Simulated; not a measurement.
# Sn2H8, RPBE with spin-orbit coupling: a self-consistent calculation at fixed positions

Program: an electronic-structure code (development build), plane waves with its own PAW datasets. The cell is strained, with displaced atoms. It was generated, and needn't be a real material.

## Input

Lengths are in Å, energies in eV and positions fractional. Keys for the starting density, mixing and convergence are left out.

```yaml
crystal:
  lattice:
    - [0.000317, 4.600851, 0.000453]
    - [4.48905, -2.300116, -0.001024]
    - [-0.153455, 2.299654, -7.728702]
  atoms:
    - { symbol: Sn, position: [0.929146, 0.754281, 0.753601] }
    - { symbol: Sn, position: [0.078715, 0.243771, 0.24776] }
    - { symbol: H, position: [0.967889, 0.454078, 0.810389] }
    - { symbol: H, position: [0.318865, 0.037266, 0.691925] }
    - { symbol: H, position: [0.018096, 0.553099, 0.196696] }
    - { symbol: H, position: [0.679425, 0.944912, 0.299326] }
    - { symbol: H, position: [0.75027, 0.639149, 0.570284] }
    - { symbol: H, position: [0.696867, 0.864809, 0.922392] }
    - { symbol: H, position: [0.243357, 0.346704, 0.426136] }
    - { symbol: H, position: [0.322087, 0.136937, 0.075431] }
kpoints:
  mp_grid: { grid: [5, 4, 3], shift: [0.0, 0.0, 0.0] }
magnetization:
  noncollinear: true
  spin_orbit: true
scf:
  occupations: { method: fermi_dirac, width: 0.0836 }
hamiltonian:
  pseudopotentials: { kind: paw_fr }
  xc: rpbe
basis:
  ecutwfc: 420
```

## Result

- Free energy: -12195.0979 eV per cell, -1219.5098 eV per atom (its zero depends on the PAW datasets)
- Energy extrapolated to zero smearing: -12195.0979 eV per cell
- Valence electrons: 36
- k-points at the start of the run: 31
- Spin: spinor wavefunctions, with every site's spin moment under 0.01 μB

Electrons near each atom are the smooth valence density's integral over a sphere (radii in Å: Sn 1.40, H 0.66). The spheres may overlap, only waves up to 11 Å⁻¹ are summed, and the values aren't ionic charges.

| Atom | Electrons |
|---|---|
| Sn 1 | 12.57 |
| Sn 2 | 12.50 |
| H 3 | 0.66 |
| H 4 | 0.68 |
| H 5 | 0.63 |
| H 6 | 0.66 |
| H 7 | 0.64 |
| H 8 | 0.68 |
| H 9 | 0.66 |
| H 10 | 0.67 |

Long-wave Fourier components of the smooth valence density, as its integral over the cell times exp(-iG·r), in electrons:

| h k l | d, Å | Re | Im |
|---|---|---|---|
| 0 0 1 | 7.729 | 0.46 | -0.04 |
| 0 1 0 | 4.488 | 0.78 | 0.09 |
| 1 0 0 | 3.967 | 18.0 | -0.31 |
| 1 -1 1 | 3.966 | 17.6 | -0.66 |
| 1 0 1 | 3.949 | -8.66 | 0.35 |
| 1 -1 0 | 3.949 | 9.64 | -0.47 |
| 0 1 -1 | 3.915 | 20.7 | 0.21 |
| 0 0 2 | 3.865 | -20.1 | 0.18 |
| 0 1 1 | 3.849 | -19.0 | -0.03 |
| 1 0 -1 | 3.220 | 8.50 | -0.09 |
| 1 -1 2 | 3.219 | -8.25 | 0.35 |
| 1 -1 -1 | 3.192 | -16.8 | 0.45 |
| 1 0 2 | 3.192 | -17.4 | 0.61 |
| 0 1 -2 | 2.958 | -0.02 | -0.03 |

This state isn't known to be the ground state.
